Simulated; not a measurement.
# AgCl, PBE: a self-consistent calculation at fixed positions

Program: an electronic-structure code (development build), plane waves with its own PAW datasets. The cell matches entry 9008597 of the Crystallography Open Database, at 1.038 times its volume per atom.

## Input

Lengths are in Å, energies in eV and positions fractional. Keys for the starting density, mixing and convergence are left out.

```yaml
crystal:
  lattice:
    - [0.0, 2.769554, 2.769554]
    - [2.769554, 0.0, 2.769554]
    - [2.769554, 2.769554, 0.0]
  atoms:
    - { symbol: Ag, position: [0.5, 0.5, 0.5] }
    - { symbol: Cl, position: [0.0, 0.0, 0.0] }
kpoints:
  mp_grid: { grid: [6, 6, 6], shift: [0.0, 0.0, 0.0] }
magnetization:
  spin_polarized: false
scf:
  occupations: { method: fermi_dirac }
  lower_state_search: "off"
hamiltonian:
  pseudopotentials: { kind: paw }
  xc: pbe
basis:
  ecutwfc: 420
```

## Result

- Free energy: -8670.8890 eV per cell, -4335.4445 eV per atom (its zero depends on the PAW datasets)
- Energy extrapolated to zero smearing: -8670.8888 eV per cell
- Valence electrons: 26
- k-points at the start of the run: 16
- Spin: not polarised

Electrons near each atom are the smooth valence density's integral over a sphere (radii in Å: Ag 1.40, Cl 1.28). The spheres may overlap, only waves up to 11 Å⁻¹ are summed, and the values aren't ionic charges.

| Atom | Electrons |
|---|---|
| Ag 1 | 17.86 |
| Cl 2 | 6.21 |

Long-wave Fourier components of the smooth valence density, as its integral over the cell times exp(-iG·r), in electrons:

| h k l | d, Å | Re | Im |
|---|---|---|---|
| 0 0 1 | 3.198 | -9.41 | 0.00 |
| 0 1 0 | 3.198 | -9.41 | 0.00 |
| 1 0 0 | 3.198 | -9.41 | 0.00 |
| 1 1 1 | 3.198 | -9.41 | 0.00 |
| 0 1 1 | 2.770 | 15.0 | 0.00 |
| 1 0 1 | 2.770 | 15.0 | 0.00 |
| 1 1 0 | 2.770 | 15.0 | 0.00 |
| 0 1 -1 | 1.958 | 9.50 | 0.00 |
| 1 0 -1 | 1.958 | 9.50 | 0.00 |
| 1 1 2 | 1.958 | 9.50 | 0.00 |
| 1 -1 0 | 1.958 | 9.50 | 0.00 |
| 1 2 1 | 1.958 | 9.50 | 0.00 |
| 2 1 1 | 1.958 | 9.50 | 0.00 |
| 0 1 2 | 1.670 | -5.78 | 0.00 |

This state isn't known to be the ground state.
